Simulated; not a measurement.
# Se2Ge2Hf2SiLiO, r2SCAN: a self-consistent calculation at fixed positions

Program: an electronic-structure code (development build), plane waves with its own PAW datasets. The cell is a stack of two films. It was generated, and needn't be a real material.

## Input

Lengths are in Å, energies in eV and positions fractional. Keys for the starting density, mixing and convergence are left out.

```yaml
crystal:
  lattice:
    - [3.723158, 0.079371, -0.080262]
    - [0.079371, 3.918757, 0.016575]
    - [-0.238762, 0.049308, 11.005472]
  atoms:
    - { symbol: Se, position: [0.464924, 0.78942, 0.328939] }
    - { symbol: Se, position: [0.984563, 0.333473, 0.178823] }
    - { symbol: Ge, position: [0.510143, 0.282798, 0.576564] }
    - { symbol: Ge, position: [0.01806, 0.791553, 0.583561] }
    - { symbol: Hf, position: [0.525959, 0.851436, 0.081228] }
    - { symbol: Hf, position: [0.043969, 0.32716, 0.397763] }
    - { symbol: Si, position: [0.847659, 0.831089, 0.752809] }
    - { symbol: Li, position: [0.253501, 0.291922, 0.759173] }
    - { symbol: O, position: [0.203536, 0.849077, 0.893073] }
kpoints:
  mp_grid: { grid: [5, 5, 2], shift: [0.5, 0.0, 0.0] }
magnetization:
  spin_polarized: false
scf:
  occupations: { method: fermi_dirac }
  lower_state_search: "off"
hamiltonian:
  pseudopotentials: { kind: paw }
  xc: r2scan
basis:
  ecutwfc: 500
```

## Result

- Free energy: -52441.1745 eV per cell, -5826.7972 eV per atom (its zero depends on the PAW datasets)
- Energy extrapolated to zero smearing: -52441.1091 eV per cell
- Valence electrons: 125
- k-points at the start of the run: 26
- Spin: not polarised

Electrons near each atom are the smooth valence density's integral over a sphere (radii in Å: Se 1.40, Ge 1.40, Hf 1.40, Si 1.40, Li 1.40, O 0.95). The spheres may overlap, only waves up to 11 Å⁻¹ are summed, and the values aren't ionic charges.

| Atom | Electrons |
|---|---|
| Se 1 | 15.32 |
| Se 2 | 15.36 |
| Ge 3 | 13.23 |
| Ge 4 | 13.54 |
| Hf 5 | 23.67 |
| Hf 6 | 24.22 |
| Si 7 | 3.71 |
| Li 8 | 2.99 |
| O 9 | 5.55 |

Long-wave Fourier components of the smooth valence density, as its integral over the cell times exp(-iG·r), in electrons:

| h k l | d, Å | Re | Im |
|---|---|---|---|
| 0 0 1 | 10.997 | -17.8 | -31.5 |
| 0 0 2 | 5.499 | 10.8 | -11.7 |
| 0 1 0 | 3.916 | 3.18 | 3.10 |
| 1 0 0 | 3.718 | 2.15 | -9.73 |
| 0 1 1 | 3.701 | 11.0 | 25.9 |
| 0 1 -1 | 3.677 | 19.3 | 15.5 |
| 0 0 3 | 3.666 | 3.76 | -11.6 |
| 1 0 -1 | 3.570 | -20.1 | 5.60 |
| 1 0 1 | 3.477 | -17.8 | 4.94 |
| 0 1 2 | 3.205 | 13.5 | -4.60 |
| 0 1 -2 | 3.175 | -1.83 | 12.3 |
| 1 0 -2 | 3.144 | -20.4 | -14.0 |
| 1 0 2 | 3.020 | 7.83 | 14.5 |
| 1 1 0 | 2.755 | -19.9 | -25.6 |

This state isn't known to be the ground state.
